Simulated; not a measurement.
# AsCa2NaCl3, a composed functional: a self-consistent calculation at fixed positions

Program: an electronic-structure code (development build), plane waves with its own PAW datasets. The cell is a crystal's, with a point defect. It was generated, and needn't be a real material.

## Input

Lengths are in Å, energies in eV and positions fractional. Keys for the starting density, mixing and convergence are left out.

```yaml
crystal:
  lattice:
    - [5.44735, 0.020573, -0.002311]
    - [0.020573, 5.579677, -0.00769]
    - [-0.002311, -0.00769, 5.720266]
  atoms:
    - { symbol: As, position: [0.006056, 0.018724, 0.014097] }
    - { symbol: Ca, position: [0.48797, 0.99989, 0.002022] }
    - { symbol: Na, position: [0.999013, 0.494757, 0.016968] }
    - { symbol: Ca, position: [0.981143, 0.04858, 0.507006] }
    - { symbol: Cl, position: [0.011874, 0.517868, 0.498519] }
    - { symbol: Cl, position: [0.503735, 0.96214, 0.521155] }
    - { symbol: Cl, position: [0.509819, 0.527612, 0.991814] }
kpoints:
  mp_grid: { grid: [4, 3, 3], shift: [0.0, 0.0, 0.0] }
magnetization:
  spin_polarized: false
scf:
  occupations: { method: fermi_dirac }
  lower_state_search: "off"
hamiltonian:
  pseudopotentials: { kind: paw }
  xc: { exchange: pbe, correlation: lyp }
basis:
  ecutwfc: 420
```

## Result

- Free energy: -13233.3304 eV per cell, -1890.4758 eV per atom (its zero depends on the PAW datasets)
- Energy extrapolated to zero smearing: -13233.2564 eV per cell
- Valence electrons: 65
- k-points at the start of the run: 19
- Spin: not polarised

Electrons near each atom are the smooth valence density's integral over a sphere (radii in Å: As 1.40, Ca 1.40, Na 1.40, Cl 1.28). The spheres may overlap, only waves up to 11 Å⁻¹ are summed, and the values aren't ionic charges.

| Atom | Electrons |
|---|---|
| As 1 | 14.19 |
| Ca 2 | 8.55 |
| Na 3 | 8.38 |
| Ca 4 | 8.50 |
| Cl 5 | 6.24 |
| Cl 6 | 6.26 |
| Cl 7 | 6.25 |

Long-wave Fourier components of the smooth valence density, as its integral over the cell times exp(-iG·r), in electrons:

| h k l | d, Å | Re | Im |
|---|---|---|---|
| 0 0 1 | 5.720 | 15.4 | -0.75 |
| 0 1 0 | 5.580 | 14.8 | -1.18 |
| 1 0 0 | 5.447 | 15.3 | -0.05 |
| 0 1 -1 | 4.000 | 0.57 | -0.76 |
| 0 1 1 | 3.989 | 0.08 | -0.02 |
| 1 0 -1 | 3.946 | 0.89 | 1.20 |
| 1 0 1 | 3.943 | 0.67 | -3.58 |
| 1 1 0 | 3.912 | -0.34 | -5.16 |
| 1 -1 0 | 3.883 | -0.61 | 5.01 |
| 1 1 -1 | 3.233 | 3.29 | -1.96 |
| 1 1 1 | 3.225 | 3.32 | -2.26 |
| 1 -1 1 | 3.215 | 3.69 | -2.44 |
| 1 -1 -1 | 3.211 | 4.03 | -2.10 |
| 0 0 2 | 2.860 | 36.6 | -4.20 |

This state isn't known to be the ground state.
